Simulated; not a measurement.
# K4I3Cl, PBE: a self-consistent calculation at fixed positions

Program: an electronic-structure code (development build), plane waves with its own PAW datasets. The cell is a known structure type with other elements put in, then strained and with its atoms displaced. It was generated, and needn't be a real material.

## Input

Lengths are in Å, energies in eV and positions fractional. Keys for the starting density, mixing and convergence are left out.

```yaml
crystal:
  lattice:
    - [6.721126, 0.027898, 0.035288]
    - [0.027898, 6.965088, -0.014752]
    - [0.035288, -0.014752, 6.960092]
  atoms:
    - { symbol: K, position: [0.958331, 0.934154, 0.998796] }
    - { symbol: K, position: [0.534517, 0.493531, 0.016621] }
    - { symbol: K, position: [0.440283, 0.087238, 0.51973] }
    - { symbol: K, position: [0.060757, 0.500548, 0.488022] }
    - { symbol: I, position: [0.031451, 0.531176, 0.993566] }
    - { symbol: I, position: [0.98249, 0.969733, 0.526606] }
    - { symbol: I, position: [0.536599, 0.001543, 0.993766] }
    - { symbol: Cl, position: [0.516412, 0.507432, 0.455729] }
kpoints:
  mp_grid: { grid: [3, 3, 3], shift: [0.0, 0.0, 0.0] }
magnetization:
  spin_polarized: false
scf:
  occupations: { method: fermi_dirac }
  lower_state_search: "off"
hamiltonian:
  pseudopotentials: { kind: paw }
  xc: pbe
basis:
  ecutwfc: 420
```

## Result

- Free energy: -29780.8757 eV per cell, -3722.6095 eV per atom (its zero depends on the PAW datasets)
- Energy extrapolated to zero smearing: -29780.8757 eV per cell
- Valence electrons: 94
- k-points at the start of the run: 14
- Spin: not polarised

Electrons near each atom are the smooth valence density's integral over a sphere (radii in Å: K 1.40, I 1.40, Cl 1.28). The spheres may overlap, only waves up to 11 Å⁻¹ are summed, and the values aren't ionic charges.

| Atom | Electrons |
|---|---|
| K 1 | 7.95 |
| K 2 | 7.84 |
| K 3 | 7.83 |
| K 4 | 7.82 |
| I 5 | 15.20 |
| I 6 | 15.16 |
| I 7 | 15.19 |
| Cl 8 | 6.20 |

Long-wave Fourier components of the smooth valence density, as its integral over the cell times exp(-iG·r), in electrons:

| h k l | d, Å | Re | Im |
|---|---|---|---|
| 0 1 0 | 6.965 | 7.29 | 4.88 |
| 0 0 1 | 6.960 | 9.50 | 1.65 |
| 1 0 0 | 6.721 | 8.90 | 0.80 |
| 0 1 -1 | 4.934 | -7.16 | -0.09 |
| 0 1 1 | 4.912 | -7.31 | 11.6 |
| 1 0 1 | 4.860 | -7.95 | 10.0 |
| 1 1 0 | 4.856 | -8.37 | 18.7 |
| 1 -1 0 | 4.817 | -5.01 | -4.10 |
| 1 0 -1 | 4.810 | -8.22 | 3.32 |
| 1 1 1 | 3.991 | -18.6 | 3.03 |
| 1 -1 1 | 3.980 | -19.5 | 3.25 |
| 1 1 -1 | 3.974 | -16.2 | 5.46 |
| 1 -1 -1 | 3.942 | -20.6 | 4.96 |
| 0 2 0 | 3.482 | 54.7 | -1.22 |

This state isn't known to be the ground state.
